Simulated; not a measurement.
# BaMg2Li2Si2, PBE: a self-consistent calculation at fixed positions

Program: an electronic-structure code (development build), plane waves with its own PAW datasets. The cell matches entry 8101152 of the Crystallography Open Database, at 1.048 times its volume per atom.

## Input

Lengths are in Å, energies in eV and positions fractional. Keys for the starting density, mixing and convergence are left out.

```yaml
crystal:
  lattice:
    - [2.325424, 4.027748, 0.0]
    - [-2.325424, 4.027748, 0.0]
    - [-2.325424, 1.342579, 8.822186]
  atoms:
    - { symbol: Ba, position: [0.0, 0.0, 0.0] }
    - { symbol: Mg, position: [0.86439, 0.27122, 0.59317] }
    - { symbol: Mg, position: [0.13561, 0.72878, 0.40683] }
    - { symbol: Li, position: [0.42941, 0.14118, 0.28823] }
    - { symbol: Li, position: [0.57059, 0.85882, 0.71177] }
    - { symbol: Si, position: [0.7579, 0.4842, 0.2737] }
    - { symbol: Si, position: [0.2421, 0.5158, 0.7263] }
kpoints:
  mp_grid: { grid: [5, 5, 2], shift: [0.0, 0.0, 0.5] }
magnetization:
  spin_polarized: false
scf:
  occupations: { method: gaussian, width: 0.0243 }
  lower_state_search: "off"
hamiltonian:
  pseudopotentials: { kind: paw }
  xc: pbe
basis:
  ecutwfc: 420
```

## Result

- Free energy: -11480.3218 eV per cell, -1640.0460 eV per atom (its zero depends on the PAW datasets)
- Energy extrapolated to zero smearing: -11480.3211 eV per cell
- Valence electrons: 44
- k-points at the start of the run: 15
- Spin: not polarised

Electrons near each atom are the smooth valence density's integral over a sphere (radii in Å: Ba 1.40, Mg 1.40, Li 1.40, Si 1.40). The spheres may overlap, only waves up to 11 Å⁻¹ are summed, and the values aren't ionic charges.

| Atom | Electrons |
|---|---|
| Ba 1 | 7.35 |
| Mg 2 | 8.90 |
| Mg 3 | 8.90 |
| Li 4 | 2.74 |
| Li 5 | 2.74 |
| Si 6 | 3.14 |
| Si 7 | 3.14 |

Long-wave Fourier components of the smooth valence density, as its integral over the cell times exp(-iG·r), in electrons:

| h k l | d, Å | Re | Im |
|---|---|---|---|
| 0 0 1 | 8.822 | -9.54 | 0.00 |
| 0 0 2 | 4.411 | 3.45 | 0.00 |
| 1 1 0 | 3.982 | 12.0 | 0.00 |
| 0 1 1 | 3.982 | 12.0 | 0.00 |
| 1 0 0 | 3.982 | 12.0 | 0.00 |
| 0 1 0 | 3.853 | 1.64 | 0.00 |
| 1 0 -1 | 3.853 | 1.62 | 0.00 |
| 1 1 1 | 3.853 | 1.62 | 0.00 |
| 0 1 2 | 3.440 | -7.88 | 0.00 |
| 1 0 1 | 3.440 | -7.90 | 0.00 |
| 1 1 -1 | 3.440 | -7.90 | 0.00 |
| 0 1 -1 | 3.205 | 0.42 | 0.00 |
| 1 0 -2 | 3.205 | 0.41 | 0.00 |
| 1 1 2 | 3.205 | 0.41 | 0.00 |

This state isn't known to be the ground state.
